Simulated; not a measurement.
# Ba2BrWO6, PBE: a self-consistent calculation at fixed positions

Program: an electronic-structure code (development build), plane waves with its own PAW datasets. The cell is a known structure type with other elements put in, at an estimated volume. It was generated, and needn't be a real material.

## Input

Lengths are in Å, energies in eV and positions fractional. Keys for the starting density, mixing and convergence are left out.

```yaml
crystal:
  lattice:
    - [0.0, 5.831779, 0.0]
    - [5.831779, 0.0, 0.0]
    - [2.91589, 2.91589, -4.525807]
  atoms:
    - { symbol: Ba, position: [0.75, 0.25, 0.5] }
    - { symbol: Ba, position: [0.25, 0.75, 0.5] }
    - { symbol: Br, position: [0.0, 0.0, 0.0] }
    - { symbol: W, position: [0.5, 0.5, 0.0] }
    - { symbol: O, position: [0.238, 0.272, 0.0] }
    - { symbol: O, position: [0.272, 0.762, 0.0] }
    - { symbol: O, position: [0.762, 0.728, 0.0] }
    - { symbol: O, position: [0.728, 0.238, 0.0] }
    - { symbol: O, position: [0.28, 0.28, 0.44] }
    - { symbol: O, position: [0.72, 0.72, 0.56] }
kpoints:
  mp_grid: { grid: [4, 4, 4], shift: [0.0, 0.0, 0.0] }
magnetization:
  spin_polarized: false
scf:
  occupations: { method: gaussian, width: 0.0253 }
  lower_state_search: "off"
hamiltonian:
  pseudopotentials: { kind: paw }
  xc: pbe
basis:
  ecutwfc: 420
```

## Result

- Free energy: -28474.2047 eV per cell, -2847.4205 eV per atom (its zero depends on the PAW datasets)
- Energy extrapolated to zero smearing: -28474.2047 eV per cell
- Valence electrons: 77
- k-points at the start of the run: 14
- Spin: not polarised

Electrons near each atom are the smooth valence density's integral over a sphere (radii in Å: Ba 1.40, Br 1.40, W 1.40, O 0.95). The spheres may overlap, only waves up to 11 Å⁻¹ are summed, and the values aren't ionic charges.

| Atom | Electrons |
|---|---|
| Ba 1 | 7.33 |
| Ba 2 | 7.33 |
| Br 3 | 6.17 |
| W 4 | 12.80 |
| O 5 | 5.63 |
| O 6 | 5.63 |
| O 7 | 5.63 |
| O 8 | 5.63 |
| O 9 | 5.65 |
| O 10 | 5.65 |

Long-wave Fourier components of the smooth valence density, as its integral over the cell times exp(-iG·r), in electrons:

| h k l | d, Å | Re | Im |
|---|---|---|---|
| 0 1 0 | 4.902 | -8.35 | 0.00 |
| 0 1 1 | 4.902 | -8.35 | 0.00 |
| 1 0 0 | 4.902 | -8.35 | 0.00 |
| 1 0 1 | 4.902 | -8.35 | 0.00 |
| 0 0 1 | 4.526 | 14.0 | 0.00 |
| 1 1 1 | 4.124 | 13.2 | 0.00 |
| 1 -1 0 | 4.124 | 13.2 | 0.00 |
| 1 1 0 | 3.048 | 8.28 | 0.00 |
| 1 1 2 | 3.048 | 8.28 | 0.00 |
| 1 -1 1 | 3.048 | 8.28 | 0.00 |
| 1 -1 -1 | 3.048 | 8.28 | 0.00 |
| 0 2 1 | 2.916 | 7.79 | 0.00 |
| 2 0 1 | 2.916 | 7.79 | 0.00 |
| 0 1 -1 | 2.680 | -0.24 | 0.00 |

This state isn't known to be the ground state.
